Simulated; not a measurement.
# O6SiBa, PBE0: a self-consistent calculation at fixed positions

Program: an electronic-structure code (development build), plane waves with its own PAW datasets. The cell is a known structure type with other elements put in, then strained and with its atoms displaced. It was generated, and needn't be a real material.

## Input

Lengths are in Å, energies in eV and positions fractional. Keys for the starting density, mixing and convergence are left out.

```yaml
crystal:
  lattice:
    - [3.200075, 1.783933, 2.146968]
    - [-3.270605, 1.8558, 2.191606]
    - [0.026973, -3.575504, 2.112291]
  atoms:
    - { symbol: O, position: [0.249045, 0.916946, 0.218856] }
    - { symbol: O, position: [0.238367, 0.243819, 0.892136] }
    - { symbol: O, position: [0.907311, 0.247477, 0.235264] }
    - { symbol: O, position: [0.74438, 0.073613, 0.75835] }
    - { symbol: O, position: [0.089521, 0.734523, 0.764889] }
    - { symbol: O, position: [0.744304, 0.755939, 0.064326] }
    - { symbol: Si, position: [0.028936, 0.005419, 0.99446] }
    - { symbol: Ba, position: [0.473766, 0.50056, 0.490041] }
kpoints:
  mp_grid: { grid: [3, 3, 3], shift: [0, 0, 0] }
magnetization:
  spin_polarized: false
scf:
  occupations: { method: cold, width: 0.1612 }
hamiltonian:
  pseudopotentials: { kind: paw }
  xc: pbe0
basis:
  ecutwfc: 420
```

## Result

The hybrid ran on the mesh above. Its free energy and density were then corrected to a 4×4×5 mesh, by adding the change that a PBE run showed between the two meshes.

- Free energy: -9973.7188 eV per cell, -1246.7149 eV per atom (its zero depends on the PAW datasets)
- Valence electrons: 50
- k-points at the start of the run: 14
- Spin: not polarised

Electrons near each atom are the smooth valence density's integral over a sphere (radii in Å: O 0.95, Si 1.40, Ba 1.40). The spheres may overlap, only waves up to 11 Å⁻¹ are summed, and the values aren't ionic charges.

| Atom | Electrons |
|---|---|
| O 1 | 5.90 |
| O 2 | 5.91 |
| O 3 | 5.70 |
| O 4 | 5.64 |
| O 5 | 5.75 |
| O 6 | 5.64 |
| Si 7 | 14.06 |
| Ba 8 | 7.64 |

Long-wave Fourier components of the smooth valence density, as its integral over the cell times exp(-iG·r), in electrons:

| h k l | d, Å | Re | Im |
|---|---|---|---|
| 0 1 0 | 4.277 | 5.42 | 0.12 |
| 1 0 0 | 4.180 | 5.12 | -1.34 |
| 0 0 1 | 4.097 | 7.35 | 0.96 |
| 1 -1 0 | 3.235 | 4.73 | 1.16 |
| 0 1 -1 | 3.173 | 6.46 | 0.87 |
| 1 0 -1 | 3.113 | 5.18 | -0.13 |
| 1 1 0 | 2.793 | 3.65 | 0.22 |
| 0 1 1 | 2.782 | 4.99 | 0.61 |
| 1 0 1 | 2.769 | 5.08 | 0.54 |
| 1 -1 1 | 2.549 | 3.83 | 0.01 |
| 1 -1 -1 | 2.528 | 4.56 | -1.29 |
| 1 1 -1 | 2.506 | 5.83 | 0.51 |
| 1 1 1 | 2.150 | -17.0 | -2.56 |
| 0 2 0 | 2.139 | -7.62 | -0.47 |

This state isn't known to be the ground state.
